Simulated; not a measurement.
# N2HLi2, a composed functional: a self-consistent calculation at fixed positions

Program: an electronic-structure code (development build), plane waves with its own PAW datasets. The cell is a known structure type with other elements put in, then strained and with its atoms displaced. It was generated, and needn't be a real material.

## Input

Lengths are in Å, energies in eV and positions fractional. Keys for the starting density, mixing and convergence are left out.

```yaml
crystal:
  lattice:
    - [0.045623, 3.634362, -0.045519]
    - [3.756291, 0.045623, -0.002669]
    - [1.904094, 1.893499, -4.264663]
  atoms:
    - { symbol: "N", position: [0.116018, 0.143108, 0.706957] }
    - { symbol: "N", position: [0.858258, 0.803077, 0.302509] }
    - { symbol: H, position: [0.001414, 0.990559, 0.015896] }
    - { symbol: Li, position: [0.770679, 0.276661, 0.48184] }
    - { symbol: Li, position: [0.235038, 0.73985, 0.521524] }
kpoints:
  mp_grid: { grid: [3, 3, 3], shift: [0, 0, 0] }
magnetization:
  spin_polarized: false
scf:
  occupations: { method: fermi_dirac, width: 0.1162 }
hamiltonian:
  pseudopotentials: { kind: paw }
  xc:
    exchange: pbe
    correlation: pbe
    exx: { coeff: 0.27, omega: 0.268 }
basis:
  ecutwfc: 420
```

## Result

The hybrid ran on the mesh above. Its free energy and density were then corrected to a 5×5×4 mesh, by adding the change that a PBE run showed between the two meshes.

- Free energy: -1188.2442 eV per cell, -237.6488 eV per atom (its zero depends on the PAW datasets)
- Valence electrons: 17
- k-points at the start of the run: 14
- Spin: not polarised

Electrons near each atom are the smooth valence density's integral over a sphere (radii in Å: N 1.02, H 0.66, Li 1.40). The spheres may overlap, only waves up to 11 Å⁻¹ are summed, and the values aren't ionic charges.

| Atom | Electrons |
|---|---|
| N 1 | 4.52 |
| N 2 | 4.61 |
| H 3 | 0.77 |
| Li 4 | 3.71 |
| Li 5 | 3.44 |

Long-wave Fourier components of the smooth valence density, as its integral over the cell times exp(-iG·r), in electrons:

| h k l | d, Å | Re | Im |
|---|---|---|---|
| 0 0 1 | 4.240 | -6.21 | 0.04 |
| 0 1 1 | 3.435 | 5.71 | 0.68 |
| 0 1 0 | 3.433 | 3.66 | 0.69 |
| 1 0 1 | 3.370 | 4.22 | 0.08 |
| 1 0 0 | 3.309 | 6.02 | 0.42 |
| 1 1 1 | 2.644 | 2.59 | 1.51 |
| 1 -1 0 | 2.579 | 2.42 | -0.65 |
| 1 1 2 | 2.263 | 2.28 | -0.70 |
| 0 1 2 | 2.259 | -3.60 | -0.62 |
| 1 0 2 | 2.258 | -4.97 | -0.19 |
| 0 1 -1 | 2.257 | -3.64 | -0.96 |
| 1 1 0 | 2.224 | 2.13 | -0.59 |
| 1 -1 1 | 2.221 | 1.07 | 0.29 |
| 1 0 -1 | 2.204 | -4.71 | -0.45 |

This state isn't known to be the ground state.
